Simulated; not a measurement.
# V2F6, r2SCAN +U with spin-orbit coupling: a self-consistent calculation at fixed positions

Program: an electronic-structure code (development build), plane waves with its own PAW datasets. The cell matches entry 1000468 of the Crystallography Open Database, at 1.030 times its volume per atom.

## Input

Lengths are in Å, energies in eV and positions fractional. Keys for the starting density, mixing and convergence are left out.

```yaml
crystal:
  lattice:
    - [5.219559, 0.0, 0.0]
    - [-2.60978, 4.520272, 0.0]
    - [-2.60978, 1.506754, 4.524019]
  atoms:
    - { symbol: V, position: [0.0, 0.0, 0.0], spin: 2, spin_axis: [1.0, 0.0, 0.0] }
    - { symbol: V, position: [0.5, 0.5, 0.5], spin: 2, spin_axis: [1.0, 0.0, 0.0] }
    - { symbol: F, position: [0.6501, 0.75, 0.75] }
    - { symbol: F, position: [0.25, 0.1501, 0.75] }
    - { symbol: F, position: [0.8499, 0.3499, 0.75] }
    - { symbol: F, position: [0.3499, 0.25, 0.25] }
    - { symbol: F, position: [0.75, 0.8499, 0.25] }
    - { symbol: F, position: [0.1501, 0.6501, 0.25] }
kpoints:
  mp_grid: { grid: [4, 4, 4], shift: [0.0, 0.0, 0.5] }
magnetization:
  noncollinear: true
  spin_orbit: true
scf:
  occupations: { method: gaussian, width: 0.2233 }
hamiltonian:
  pseudopotentials: { kind: paw_fr }
  xc: r2scan
  hubbard:
    projectors: all-electron-ortho-atomic
    sites: [{ species: V, l: d, u_eff: 1.03 }]
basis:
  ecutwfc: 500
```

## Result

- Free energy: -10698.4363 eV per cell, -1337.3045 eV per atom (its zero depends on the PAW datasets)
- Energy extrapolated to zero smearing: -10698.4362 eV per cell
- Valence electrons: 68
- k-points at the start of the run: 64 (the crystal's symmetry wasn't imposed)
- Spin: spinor wavefunctions
- Total spin moment of the cell: about (4.0, 0.0, 0.0) μB

Electrons near each atom are the smooth valence density's integral over a sphere (radii in Å: V 1.40, F 0.96). The spheres may overlap, only waves up to 11 Å⁻¹ are summed, and the values aren't ionic charges. The spin moments are the program's own, under a smooth weight round each atom that overlaps its neighbours', so an atom can show some of a neighbour's spin and they needn't add up to the total.

| Atom | Electrons | Spin moment (x, y, z), μB |
|---|---|---|
| V 1 | 12.65 | 1.72, 0.00, 0.00 |
| V 2 | 12.65 | 1.72, 0.00, 0.00 |
| F 3 | 6.78 | 0.20, 0.00, 0.00 |
| F 4 | 6.78 | 0.20, 0.00, 0.00 |
| F 5 | 6.78 | 0.20, 0.00, 0.00 |
| F 6 | 6.78 | 0.20, 0.00, 0.00 |
| F 7 | 6.78 | 0.20, 0.00, 0.00 |
| F 8 | 6.78 | 0.20, 0.00, 0.00 |

Eigenvalues of the Hubbard occupation matrices (spin and orbital together):

- V 1 3d: 0.07 0.07 0.08 0.12 0.17 0.17 0.19 0.19 0.98 0.98
- V 2 3d: 0.07 0.07 0.08 0.12 0.17 0.17 0.19 0.19 0.98 0.98

Long-wave Fourier components of the smooth valence density, as its integral over the cell times exp(-iG·r), in electrons:

| h k l | d, Å | Re | Im |
|---|---|---|---|
| 1 -1 0 | 3.762 | 25.9 | 0.00 |
| 1 0 -1 | 3.762 | 25.9 | 0.00 |
| 0 1 1 | 3.762 | 25.9 | 0.00 |
| 0 1 -1 | 2.714 | 8.84 | 0.00 |
| 1 -1 -2 | 2.714 | 8.84 | 0.00 |
| 1 0 1 | 2.714 | 8.84 | 0.00 |
| 1 -2 -1 | 2.610 | 1.44 | 0.00 |
| 1 1 0 | 2.610 | 1.44 | 0.00 |
| 2 -1 -1 | 2.610 | 1.44 | 0.00 |
| 0 0 2 | 2.262 | -13.9 | 0.00 |
| 1 -2 0 | 2.261 | 19.2 | 0.00 |
| 1 1 -1 | 2.261 | -19.2 | 0.00 |
| 2 -1 -2 | 2.261 | 19.2 | 0.00 |
| 2 -1 0 | 2.261 | -19.2 | 0.00 |

This state isn't known to be the ground state.
